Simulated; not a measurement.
# Ge4Ce2, PBE: a self-consistent calculation at fixed positions

Program: an electronic-structure code (development build), plane waves with its own PAW datasets. The cell matches entry 1529991 of the Crystallography Open Database, at 1.042 times its volume per atom.

## Input

Lengths are in Å, energies in eV and positions fractional. Keys for the starting density, mixing and convergence are left out.

```yaml
crystal:
  lattice:
    - [0.0, 4.268233, 0.0]
    - [4.268233, 0.0, 0.0]
    - [2.134117, 2.134117, -7.189084]
  atoms:
    - { symbol: Ge, position: [0.415, 0.415, 0.17] }
    - { symbol: Ge, position: [0.165, 0.665, 0.67] }
    - { symbol: Ge, position: [0.335, 0.835, 0.33] }
    - { symbol: Ge, position: [0.585, 0.585, 0.83] }
    - { symbol: Ce, position: [0.0, 0.0, 0.0] }
    - { symbol: Ce, position: [0.75, 0.25, 0.5] }
kpoints:
  mp_grid: { grid: [5, 5, 3], shift: [0.0, 0.0, 0.5] }
magnetization:
  spin_polarized: false
scf:
  occupations: { method: fermi_dirac }
  lower_state_search: "off"
hamiltonian:
  pseudopotentials: { kind: paw }
  xc: pbe
basis:
  ecutwfc: 420
```

## Result

- Free energy: -30334.5220 eV per cell, -5055.7537 eV per atom (its zero depends on the PAW datasets)
- Energy extrapolated to zero smearing: -30334.3203 eV per cell
- Valence electrons: 80
- k-points at the start of the run: 24
- Spin: not polarised

Electrons near each atom are the smooth valence density's integral over a sphere (radii in Å: Ge 1.40, Ce 1.40). The spheres may overlap, only waves up to 11 Å⁻¹ are summed, and the values aren't ionic charges.

| Atom | Electrons |
|---|---|
| Ge 1 | 13.26 |
| Ge 2 | 13.26 |
| Ge 3 | 13.26 |
| Ge 4 | 13.26 |
| Ce 5 | 9.34 |
| Ce 6 | 9.34 |

Long-wave Fourier components of the smooth valence density, as its integral over the cell times exp(-iG·r), in electrons:

| h k l | d, Å | Re | Im |
|---|---|---|---|
| 0 1 0 | 4.092 | -12.4 | 12.4 |
| 0 1 1 | 4.092 | -12.4 | -12.4 |
| 1 0 0 | 4.092 | -12.4 | -12.4 |
| 1 0 1 | 4.092 | -12.4 | 12.4 |
| 0 0 2 | 3.595 | -10.9 | 0.00 |
| 0 1 2 | 3.188 | 5.59 | -5.59 |
| 0 1 -1 | 3.188 | 5.59 | 5.59 |
| 1 0 2 | 3.188 | 5.59 | 5.59 |
| 1 0 -1 | 3.188 | 5.59 | -5.59 |
| 1 1 0 | 2.783 | 25.7 | 0.00 |
| 1 1 2 | 2.783 | 25.7 | 0.00 |
| 1 -1 1 | 2.783 | 25.7 | 0.00 |
| 1 -1 -1 | 2.783 | 25.7 | 0.00 |
| 0 1 -2 | 2.385 | 17.7 | -17.7 |

This state isn't known to be the ground state.
